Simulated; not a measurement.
# VO, PBE +U: a self-consistent calculation at fixed positions

Program: an electronic-structure code (development build), plane waves with its own PAW datasets. The cell is a known structure type with other elements put in, at an estimated volume. It was generated, and needn't be a real material.

## Input

Lengths are in Å, energies in eV and positions fractional. Keys for the starting density, mixing and convergence are left out.

```yaml
crystal:
  lattice:
    - [0.0, 2.16333107, 2.16333107]
    - [2.16333107, 0.0, 2.16333107]
    - [2.16333107, 2.16333107, 0.0]
  atoms:
    - { symbol: V, position: [0.0, 0.0, 0.0], spin: -1.0 }
    - { symbol: O, position: [0.5, 0.5, 0.5] }
kpoints:
  mp_grid: { grid: [7, 7, 7], shift: [0.0, 0.0, 0.0] }
magnetization:
  spin_polarized: true
scf:
  occupations: { method: gaussian, width: 0.02 }
  lower_state_search: "off"
hamiltonian:
  pseudopotentials: { kind: paw }
  xc: pbe
  hubbard:
    projectors: all-electron-ortho-atomic
    sites: [{ species: V, l: d, u_eff: 1.85 }]
basis:
  ecutwfc: 420
```

## Result

- Free energy: -3479.3703 eV per cell, -1739.6852 eV per atom (its zero depends on the PAW datasets)
- Valence electrons: 19
- Spin: collinear
- Total spin moment of the cell: about -3.0 μB

Electrons near each atom are the smooth valence density's integral over a sphere (radii in Å: V 1.40, O 0.95). The spheres may overlap, only waves up to 11 Å⁻¹ are summed, and the values aren't ionic charges. The spin moments are the program's own, from other spheres that don't overlap.

| Atom | Electrons | Spin moment, μB |
|---|---|---|
| V 1 | 12.37 | -2.27 |
| O 2 | 5.77 | -0.08 |

Eigenvalues of the Hubbard occupation matrices (spin up; spin down):

- V 1 3d: 0.04 0.04 0.04 0.13 0.13; 0.15 0.15 0.99 0.99 0.99

Long-wave Fourier components of the smooth valence density, as its integral over the cell times exp(-iG·r), in electrons:

| h k l | d, Å | Re | Im |
|---|---|---|---|
| 0 0 1 | 2.498 | 3.41 | 0.00 |
| 0 1 0 | 2.498 | 3.41 | 0.00 |
| 1 0 0 | 2.498 | 3.41 | 0.00 |
| 1 1 1 | 2.498 | 3.41 | 0.00 |
| 0 1 1 | 2.163 | 9.72 | 0.00 |
| 1 0 1 | 2.163 | 9.72 | 0.00 |
| 1 1 0 | 2.163 | 9.72 | 0.00 |
| 0 1 -1 | 1.530 | 5.85 | 0.00 |
| 1 0 -1 | 1.530 | 5.85 | 0.00 |
| 1 1 2 | 1.530 | 5.85 | 0.00 |
| 1 2 1 | 1.530 | 5.85 | 0.00 |
| 1 -1 0 | 1.530 | 5.85 | 0.00 |
| 2 1 1 | 1.530 | 5.85 | 0.00 |
| 0 1 2 | 1.304 | 1.55 | 0.00 |

This state isn't known to be the ground state.
